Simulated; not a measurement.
# Ir3Sr3Sn3, r2SCAN: a self-consistent calculation at fixed positions

Program: an electronic-structure code (development build), plane waves with its own PAW datasets. The cell is a known structure type with other elements put in, then strained and with its atoms displaced. It was generated, and needn't be a real material.

## Input

Lengths are in Å, energies in eV and positions fractional. Keys for the starting density, mixing and convergence are left out.

```yaml
crystal:
  lattice:
    - [7.612492, 0.01575, 0.027899]
    - [-3.792606, 6.581606, -0.006451]
    - [0.013953, 0.00433, 3.806824]
  atoms:
    - { symbol: Ir, position: [0.999517, 0.002947, 0.518245] }
    - { symbol: Sr, position: [0.584145, 0.007848, 0.501054] }
    - { symbol: Sr, position: [0.399142, 0.415757, 0.501084] }
    - { symbol: Sr, position: [0.011018, 0.619378, 0.488949] }
    - { symbol: Sn, position: [0.258052, 0.001942, 0.999797] }
    - { symbol: Sn, position: [0.730432, 0.734094, 0.014704] }
    - { symbol: Sn, position: [0.993089, 0.25779, 0.010125] }
    - { symbol: Ir, position: [0.326567, 0.668174, 0.974867] }
    - { symbol: Ir, position: [0.668038, 0.334807, 0.986938] }
kpoints:
  mp_grid: { grid: [3, 3, 5], shift: [0.0, 0.5, 0.5] }
magnetization:
  spin_polarized: false
scf:
  occupations: { method: fermi_dirac }
  lower_state_search: "off"
hamiltonian:
  pseudopotentials: { kind: paw }
  xc: r2scan
basis:
  ecutwfc: 500
```

## Result

- Free energy: -64630.1813 eV per cell, -7181.1313 eV per atom (its zero depends on the PAW datasets)
- Energy extrapolated to zero smearing: -64630.1045 eV per cell
- Valence electrons: 123
- k-points at the start of the run: 23
- Spin: not polarised

Electrons near each atom are the smooth valence density's integral over a sphere (radii in Å: Ir 1.40, Sr 1.40, Sn 1.40). The spheres may overlap, only waves up to 11 Å⁻¹ are summed, and the values aren't ionic charges.

| Atom | Electrons |
|---|---|
| Ir 1 | 16.13 |
| Sr 2 | 8.29 |
| Sr 3 | 8.28 |
| Sr 4 | 8.30 |
| Sn 5 | 12.44 |
| Sn 6 | 12.38 |
| Sn 7 | 12.39 |
| Ir 8 | 16.09 |
| Ir 9 | 16.03 |

Long-wave Fourier components of the smooth valence density, as its integral over the cell times exp(-iG·r), in electrons:

| h k l | d, Å | Re | Im |
|---|---|---|---|
| 1 0 0 | 6.604 | 5.22 | -1.04 |
| 0 1 0 | 6.589 | 5.47 | 0.71 |
| 1 -1 0 | 6.580 | 4.41 | -0.39 |
| 1 1 0 | 3.812 | 19.8 | -8.53 |
| 0 0 1 | 3.807 | 23.3 | 2.48 |
| 2 -1 0 | 3.806 | 18.1 | 9.01 |
| 1 -2 0 | 3.798 | 15.9 | -8.60 |
| 1 0 1 | 3.309 | -9.02 | 0.11 |
| 1 -1 1 | 3.303 | -11.6 | -0.73 |
| 2 0 0 | 3.302 | -0.31 | -1.12 |
| 0 1 1 | 3.299 | -11.4 | -0.24 |
| 0 2 0 | 3.295 | -0.64 | -2.48 |
| 0 1 -1 | 3.293 | -11.0 | -0.94 |
| 2 -2 0 | 3.290 | 1.40 | 1.29 |

This state isn't known to be the ground state.
